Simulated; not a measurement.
# InAg2, r2SCAN: a self-consistent calculation at fixed positions

Program: an electronic-structure code (development build), plane waves with its own PAW datasets. The cell is a crystal's, with a point defect. It was generated, and needn't be a real material.

## Input

Lengths are in Å, energies in eV and positions fractional. Keys for the starting density, mixing and convergence are left out.

```yaml
crystal:
  lattice:
    - [0.094981, 3.534071, 3.515358]
    - [3.441666, 0.169023, 3.441316]
    - [3.538141, 3.556504, 0.072548]
  atoms:
    - { symbol: In, position: [0.51894, 0.462795, 0.472186] }
    - { symbol: Ag, position: [0.253165, 0.264436, 0.22029] }
    - { symbol: Ag, position: [0.723866, 0.706883, 0.76747] }
kpoints:
  mp_grid: { grid: [5, 5, 5], shift: [0.0, 0.0, 0.0] }
magnetization:
  spin_polarized: false
scf:
  occupations: { method: gaussian, width: 0.0173 }
  lower_state_search: "off"
hamiltonian:
  pseudopotentials: { kind: paw }
  xc: r2scan
basis:
  ecutwfc: 500
```

## Result

- Free energy: -20818.7192 eV per cell, -6939.5731 eV per atom (its zero depends on the PAW datasets)
- Energy extrapolated to zero smearing: -20818.7189 eV per cell
- Valence electrons: 51
- k-points at the start of the run: 63
- Spin: not polarised

Electrons near each atom are the smooth valence density's integral over a sphere (radii in Å: In 1.40, Ag 1.40). The spheres may overlap, only waves up to 11 Å⁻¹ are summed, and the values aren't ionic charges.

| Atom | Electrons |
|---|---|
| In 1 | 11.37 |
| Ag 2 | 17.92 |
| Ag 3 | 17.93 |

Long-wave Fourier components of the smooth valence density, as the integral over the cell of the density times exp(-iG·r), in electrons:

| h k l | d, Å | Re | Im |
|---|---|---|---|
| 1 1 1 | 4.110 | -5.31 | -1.93 |
| 0 0 1 | 3.997 | -4.66 | -1.44 |
| 1 0 0 | 3.963 | -11.8 | 0.90 |
| 0 1 0 | 3.851 | -14.0 | -2.58 |
| 1 0 1 | 3.454 | -19.0 | -2.58 |
| 1 1 0 | 3.440 | -17.9 | -3.33 |
| 0 1 1 | 3.438 | -19.6 | -0.17 |
| 1 1 2 | 2.507 | 26.7 | 7.96 |
| 2 1 1 | 2.491 | 26.5 | 6.75 |
| 1 0 -1 | 2.434 | 26.4 | -1.07 |
| 1 2 1 | 2.429 | 24.6 | 8.82 |
| 0 1 -1 | 2.387 | 25.6 | 1.37 |
| 1 -1 0 | 2.372 | 26.1 | -2.42 |
| 2 1 2 | 2.139 | -6.07 | -2.13 |

This state isn't known to be the ground state.
